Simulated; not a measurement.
# RbF3Co, r2SCAN +U: a self-consistent calculation at fixed positions

Program: an electronic-structure code (development build), plane waves with its own PAW datasets. The cell is a known structure type with other elements put in, then strained and with its atoms displaced. It was generated, and needn't be a real material.

## Input

Lengths are in Å, energies in eV and positions fractional. Keys for the starting density, mixing and convergence are left out.

```yaml
crystal:
  lattice:
    - [4.22113, -0.009432, 0.037328]
    - [-0.009432, 4.223601, 0.059727]
    - [0.037328, 0.059727, 4.165091]
  atoms:
    - { symbol: Rb, position: [0.014293, 0.997663, 0.994189] }
    - { symbol: F, position: [0.000417, 0.509957, 0.487614] }
    - { symbol: F, position: [0.511635, 0.004387, 0.496866] }
    - { symbol: F, position: [0.495166, 0.509751, 0.006128] }
    - { symbol: Co, position: [0.493233, 0.498852, 0.504573] }
kpoints:
  mp_grid: { grid: [4, 4, 4], shift: [0.0, 0.5, 0.5] }
magnetization:
  spin_polarized: true
scf:
  occupations: { method: fermi_dirac }
hamiltonian:
  pseudopotentials: { kind: paw }
  xc: r2scan
  hubbard:
    projectors: all-electron-ortho-atomic
    sites: [{ species: Co, l: d, u_eff: 5.77 }]
basis:
  ecutwfc: 500
```

## Result

- Free energy: -10842.4865 eV per cell, -2168.4973 eV per atom (its zero depends on the PAW datasets)
- Energy extrapolated to zero smearing: -10842.4865 eV per cell
- Valence electrons: 47
- k-points at the start of the run: 32
- Spin: collinear
- Total spin moment of the cell: about 3.0 μB

Electrons near each atom are the smooth valence density's integral over a sphere (radii in Å: Rb 1.40, F 0.96, Co 1.39). The spheres may overlap, only waves up to 11 Å⁻¹ are summed, and the values aren't ionic charges. The spin moments are the program's own, from other spheres that don't overlap.

| Atom | Electrons | Spin moment, μB |
|---|---|---|
| Rb 1 | 7.48 | 0.00 |
| F 2 | 6.74 | 0.03 |
| F 3 | 6.74 | 0.03 |
| F 4 | 6.75 | 0.03 |
| Co 5 | 16.07 | 2.71 |

Eigenvalues of the Hubbard occupation matrices (spin up; spin down):

- Co 5 3d: 1.00 1.00 1.00 1.00 1.00; 0.02 0.06 0.06 1.00 1.00

Long-wave Fourier components of the smooth valence density, as its integral over the cell times exp(-iG·r), in electrons:

| h k l | d, Å | Re | Im |
|---|---|---|---|
| 0 1 0 | 4.222 | -14.5 | 0.59 |
| 1 0 0 | 4.221 | -14.5 | -0.87 |
| 0 0 1 | 4.163 | -14.5 | -0.24 |
| 0 1 1 | 3.008 | 11.0 | 0.63 |
| 1 -1 0 | 2.992 | 10.9 | 0.43 |
| 1 0 1 | 2.991 | 10.9 | -0.72 |
| 1 1 0 | 2.978 | 11.0 | 1.05 |
| 1 0 -1 | 2.938 | 10.8 | -0.08 |
| 0 1 -1 | 2.923 | 10.7 | -0.03 |
| 1 1 1 | 2.461 | 6.51 | -1.03 |
| 1 -1 -1 | 2.438 | 6.38 | -0.91 |
| 1 -1 1 | 2.421 | 6.30 | 0.52 |
| 1 1 -1 | 2.385 | 6.10 | -2.40 |
| 0 2 0 | 2.111 | 24.8 | -1.07 |

This state isn't known to be the ground state.
